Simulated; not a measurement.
# La2Ge2In2, r2SCAN: a self-consistent calculation at fixed positions

Program: an electronic-structure code (development build), plane waves with its own PAW datasets. The cell is a known structure type with other elements put in, then strained and with its atoms displaced. It was generated, and needn't be a real material.

## Input

Lengths are in Å, energies in eV and positions fractional. Keys for the starting density, mixing and convergence are left out.

```yaml
crystal:
  lattice:
    - [0.021865, 4.603436, 0.011604]
    - [4.625248, 0.021865, -0.034584]
    - [2.382691, 2.292809, -7.919308]
  atoms:
    - { symbol: La, position: [0.980085, 0.976188, 0.999828] }
    - { symbol: La, position: [0.721316, 0.252449, 0.505499] }
    - { symbol: Ge, position: [0.444933, 0.426796, 0.157491] }
    - { symbol: Ge, position: [0.161926, 0.667445, 0.661253] }
    - { symbol: In, position: [0.550736, 0.613347, 0.822214] }
    - { symbol: In, position: [0.346462, 0.8142, 0.319616] }
kpoints:
  mp_grid: { grid: [4, 4, 3], shift: [0.5, 0.0, 0.0] }
magnetization:
  spin_polarized: false
scf:
  occupations: { method: fermi_dirac }
  lower_state_search: "off"
hamiltonian:
  pseudopotentials: { kind: paw }
  xc: r2scan
basis:
  ecutwfc: 500
```

## Result

- Free energy: -32362.5590 eV per cell, -5393.7598 eV per atom (its zero depends on the PAW datasets)
- Energy extrapolated to zero smearing: -32362.5210 eV per cell
- Valence electrons: 76
- k-points at the start of the run: 24
- Spin: not polarised

Electrons near each atom are the smooth valence density's integral over a sphere (radii in Å: La 1.40, Ge 1.40, In 1.40). The spheres may overlap, only waves up to 11 Å⁻¹ are summed, and the values aren't ionic charges.

| Atom | Electrons |
|---|---|
| La 1 | 8.11 |
| La 2 | 8.09 |
| Ge 3 | 12.95 |
| Ge 4 | 12.95 |
| In 5 | 11.65 |
| In 6 | 11.64 |

Long-wave Fourier components of the smooth valence density, as its integral over the cell times exp(-iG·r), in electrons:

| h k l | d, Å | Re | Im |
|---|---|---|---|
| 0 0 1 | 7.907 | 0.44 | 0.41 |
| 0 1 1 | 4.457 | -11.2 | -8.08 |
| 1 0 0 | 4.426 | -14.5 | -11.5 |
| 0 1 0 | 4.421 | -13.3 | 14.9 |
| 1 0 1 | 4.414 | -8.55 | 13.1 |
| 0 0 2 | 3.954 | -9.54 | -6.17 |
| 0 1 2 | 3.503 | 5.72 | -3.91 |
| 1 0 -1 | 3.476 | 0.10 | -7.26 |
| 1 0 2 | 3.458 | 5.74 | 7.56 |
| 0 1 -1 | 3.451 | 7.51 | 2.59 |
| 1 1 1 | 3.278 | -0.26 | -2.14 |
| 1 -1 0 | 3.247 | -0.42 | 2.26 |
| 1 1 2 | 3.036 | 22.3 | -1.14 |
| 1 1 0 | 3.021 | 27.0 | 4.33 |

This state isn't known to be the ground state.
